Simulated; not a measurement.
# Pt8Pu2, r2SCAN: a self-consistent calculation at fixed positions

Program: an electronic-structure code (development build), plane waves with its own PAW datasets. The cell matches entry 1540220 of the Crystallography Open Database, at 1.010 times its volume per atom.

## Input

Lengths are in Å, energies in eV and positions fractional. Keys for the starting density, mixing and convergence are left out.

```yaml
crystal:
  lattice:
    - [5.27525374, 8.78774201, 0.0]
    - [2.63762687, -4.39387101, 0.0]
    - [0.0, 0.0, -4.57797315]
  atoms:
    - { symbol: Pt, position: [0.25, 0.0, 0.5] }
    - { symbol: Pt, position: [0.75, 0.0, 0.5] }
    - { symbol: Pt, position: [0.0, 0.5, 0.5] }
    - { symbol: Pt, position: [0.5, 0.5, 0.5] }
    - { symbol: Pu, position: [0.0, 0.0, 0.0], spin: 5.0 }
    - { symbol: Pu, position: [0.5, 0.0, 0.0], spin: 5.0 }
    - { symbol: Pt, position: [0.1665, 0.667, 0.0] }
    - { symbol: Pt, position: [0.6665, 0.667, 0.0] }
    - { symbol: Pt, position: [0.3335, 0.333, 0.0] }
    - { symbol: Pt, position: [0.8335, 0.333, 0.0] }
kpoints:
  mp_grid: { grid: [2, 4, 4], shift: [0.0, 0.5, 0.5] }
magnetization:
  spin_polarized: true
scf:
  occupations: { method: fermi_dirac }
hamiltonian:
  pseudopotentials: { kind: paw }
  xc: r2scan
basis:
  ecutwfc: 500
```

## Result

- Free energy: -130456.3278 eV per cell, -13045.6328 eV per atom (its zero depends on the PAW datasets)
- Energy extrapolated to zero smearing: -130456.1366 eV per cell
- Valence electrons: 176
- k-points at the start of the run: 16 (the crystal's symmetry wasn't imposed)
- Spin: collinear
- Total spin moment of the cell: about 9.3 μB

Electrons near each atom are the smooth valence density's integral over a sphere (radii in Å: Pt 1.40, Pu 1.40). The spheres may overlap, only waves up to 11 Å⁻¹ are summed, and the values aren't ionic charges. The spin moments are the program's own, from other spheres that don't overlap.

| Atom | Electrons | Spin moment, μB |
|---|---|---|
| Pt 1 | 17.01 | -0.07 |
| Pt 2 | 17.01 | -0.07 |
| Pt 3 | 17.01 | -0.07 |
| Pt 4 | 17.01 | -0.07 |
| Pu 5 | 13.14 | 4.64 |
| Pu 6 | 13.14 | 4.64 |
| Pt 7 | 17.04 | -0.12 |
| Pt 8 | 17.04 | -0.12 |
| Pt 9 | 17.04 | -0.12 |
| Pt 10 | 17.04 | -0.12 |

Long-wave Fourier components of the smooth valence density, as the integral over the cell of the density times exp(-iG·r), in electrons:

| h k l | d, Å | Re | Im |
|---|---|---|---|
| 0 0 1 | 4.578 | 22.1 | 0.00 |
| 0 1 0 | 4.523 | -6.75 | 0.00 |
| 2 0 0 | 4.523 | -6.74 | 0.00 |
| 2 -1 0 | 4.394 | -63.2 | 0.00 |
| 0 1 1 | 3.217 | -6.72 | 0.00 |
| 0 1 -1 | 3.217 | -6.75 | 0.00 |
| 2 0 1 | 3.217 | -6.74 | 0.00 |
| 2 0 -1 | 3.217 | -6.72 | 0.00 |
| 2 -1 1 | 3.170 | 38.3 | 0.00 |
| 2 -1 -1 | 3.170 | 38.3 | 0.00 |
| 2 1 0 | 2.638 | 12.1 | 0.00 |
| 2 -2 0 | 2.561 | 47.9 | 0.00 |
| 4 -1 0 | 2.561 | 47.9 | 0.00 |
| 0 0 2 | 2.289 | 73.6 | 0.00 |

This state isn't known to be the ground state. An open f shell has many self-consistent states, and a run often ends in a higher one.
